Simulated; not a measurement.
# LiBa2OsO6, revPBE0: a self-consistent calculation at fixed positions

Program: an electronic-structure code (development build), plane waves with its own PAW datasets. The cell is strained, with displaced atoms. It was generated, and needn't be a real material.

## Input

Lengths are in Å, energies in eV and positions fractional. Keys for the starting density, mixing and convergence are left out.

```yaml
crystal:
  lattice:
    - [-0.044247, 4.036076, 3.976355]
    - [4.039789, -0.062976, 3.995084]
    - [4.040974, 4.05599, -0.064161]
  atoms:
    - { symbol: Li, position: [0.493896, 0.505305, 0.49371] }
    - { symbol: Ba, position: [0.252998, 0.245599, 0.253198] }
    - { symbol: Ba, position: [0.751172, 0.742946, 0.74839] }
    - { symbol: Os, position: [0.002377, 0.997581, 0.000977] }
    - { symbol: O, position: [0.767438, 0.226967, 0.233758] }
    - { symbol: O, position: [0.239316, 0.764361, 0.229872] }
    - { symbol: O, position: [0.24017, 0.760607, 0.767542] }
    - { symbol: O, position: [0.764213, 0.238467, 0.765268] }
    - { symbol: O, position: [0.237254, 0.236473, 0.770649] }
    - { symbol: O, position: [0.760675, 0.771352, 0.235332] }
kpoints:
  mp_grid: { grid: [2, 2, 2], shift: [0, 0, 0] }
magnetization:
  spin_polarized: false
scf:
  occupations: { method: gaussian, width: 0.0373 }
hamiltonian:
  pseudopotentials: { kind: paw }
  xc: revpbe0
basis:
  ecutwfc: 420
```

## Result

The hybrid ran on the mesh above. Its free energy and density were then corrected to a 4×4×4 mesh, by adding the change that a revPBE run showed between the two meshes.

- Free energy: -26925.9545 eV per cell, -2692.5955 eV per atom (its zero depends on the PAW datasets)
- Valence electrons: 75
- k-points at the start of the run: 8
- Spin: not polarised

Electrons near each atom are the smooth valence density's integral over a sphere (radii in Å: Li 1.40, Ba 1.40, Os 1.40, O 0.95). The spheres may overlap, only waves up to 11 Å⁻¹ are summed, and the values aren't ionic charges.

| Atom | Electrons |
|---|---|
| Li 1 | 3.08 |
| Ba 2 | 7.38 |
| Ba 3 | 7.38 |
| Os 4 | 15.97 |
| O 5 | 5.74 |
| O 6 | 5.73 |
| O 7 | 5.72 |
| O 8 | 5.70 |
| O 9 | 5.72 |
| O 10 | 5.73 |

Long-wave Fourier components of the smooth valence density, as its integral over the cell times exp(-iG·r), in electrons:

| h k l | d, Å | Re | Im |
|---|---|---|---|
| 0 0 1 | 4.712 | 13.1 | -0.14 |
| 0 1 0 | 4.710 | 12.8 | 0.25 |
| 1 0 0 | 4.681 | 12.2 | -0.30 |
| 1 1 1 | 4.613 | 13.3 | -0.17 |
| 1 0 1 | 4.077 | 13.2 | -0.34 |
| 0 1 1 | 4.062 | 13.3 | -0.96 |
| 1 1 0 | 4.017 | 13.2 | -0.09 |
| 1 -1 0 | 2.893 | 8.02 | 0.41 |
| 0 1 -1 | 2.891 | 8.10 | 0.95 |
| 1 0 -1 | 2.873 | 8.01 | -0.41 |
| 1 1 2 | 2.862 | 8.01 | -0.51 |
| 1 2 1 | 2.840 | 7.83 | 0.41 |
| 2 1 1 | 2.832 | 7.68 | 0.29 |
| 1 -1 1 | 2.473 | 4.95 | -0.49 |

This state isn't known to be the ground state.
